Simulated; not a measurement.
# Au2N2Sr5Si2Ag2, PBE: a self-consistent calculation at fixed positions

Program: an electronic-structure code (development build), plane waves with its own PAW datasets. The cell is a stack of two films. It was generated, and needn't be a real material.

## Input

Lengths are in Å, energies in eV and positions fractional. Keys for the starting density, mixing and convergence are left out.

```yaml
crystal:
  lattice:
    - [4.122699, -0.000479, -0.06801]
    - [0.000564, -4.953729, 0.012919]
    - [-0.253059, -0.040809, 15.192065]
  atoms:
    - { symbol: Au, position: [0.798997, 0.157073, 0.582918] }
    - { symbol: Au, position: [0.262384, 0.610988, 0.053219] }
    - { symbol: "N", position: [0.250129, 0.144075, 0.247472] }
    - { symbol: "N", position: [0.743782, 0.628462, 0.379398] }
    - { symbol: Sr, position: [0.760425, 0.115054, 0.364941] }
    - { symbol: Sr, position: [0.274205, 0.616563, 0.272129] }
    - { symbol: Sr, position: [0.773384, 0.114513, 0.123852] }
    - { symbol: Sr, position: [0.278141, 0.608891, 0.504464] }
    - { symbol: Si, position: [0.144645, 0.601329, 0.851635] }
    - { symbol: Si, position: [0.187417, 0.597808, 0.706125] }
    - { symbol: Ag, position: [0.141278, 0.114215, 0.945064] }
    - { symbol: Ag, position: [0.66923, 0.594795, 0.940564] }
    - { symbol: Sr, position: [0.652722, 0.092066, 0.773818] }
kpoints:
  mp_grid: { grid: [5, 4, 2], shift: [0.5, 0.0, 0.0] }
magnetization:
  spin_polarized: false
scf:
  occupations: { method: gaussian, width: 0.0504 }
  lower_state_search: "off"
hamiltonian:
  pseudopotentials: { kind: paw }
  xc: pbe
basis:
  ecutwfc: 420
```

## Result

- Free energy: -61244.0048 eV per cell, -4711.0773 eV per atom (its zero depends on the PAW datasets)
- Energy extrapolated to zero smearing: -61244.0004 eV per cell
- Valence electrons: 144
- k-points at the start of the run: 22
- Spin: not polarised

Electrons near each atom are the smooth valence density's integral over a sphere (radii in Å: Au 1.40, N 1.02, Sr 1.40, Si 1.40, Ag 1.40). The spheres may overlap, only waves up to 11 Å⁻¹ are summed, and the values aren't ionic charges.

| Atom | Electrons |
|---|---|
| Au 1 | 17.77 |
| Au 2 | 17.91 |
| N 3 | 4.62 |
| N 4 | 4.66 |
| Sr 5 | 8.19 |
| Sr 6 | 8.23 |
| Sr 7 | 8.03 |
| Sr 8 | 8.03 |
| Si 9 | 3.48 |
| Si 10 | 3.17 |
| Ag 11 | 18.01 |
| Ag 12 | 18.31 |
| Sr 13 | 8.05 |

Long-wave Fourier components of the smooth valence density, as its integral over the cell times exp(-iG·r), in electrons:

| h k l | d, Å | Re | Im |
|---|---|---|---|
| 0 0 1 | 15.186 | 25.1 | 0.94 |
| 0 0 2 | 7.593 | 31.9 | 7.72 |
| 0 0 3 | 5.062 | 19.8 | 22.9 |
| 0 1 0 | 4.954 | -3.33 | -5.89 |
| 0 1 1 | 4.717 | -3.00 | 17.7 |
| 0 1 -1 | 4.702 | -18.4 | 4.95 |
| 0 1 2 | 4.159 | -19.8 | 1.01 |
| 0 1 -2 | 4.139 | -3.97 | 10.1 |
| 1 0 0 | 4.121 | 2.99 | 2.59 |
| 1 0 -1 | 4.011 | 11.7 | -21.4 |
| 1 0 1 | 3.944 | -13.7 | -18.5 |
| 0 0 4 | 3.796 | 3.59 | -4.58 |
| 1 0 -2 | 3.673 | 7.93 | 0.55 |
| 1 0 2 | 3.573 | 2.30 | -5.29 |

This state isn't known to be the ground state.
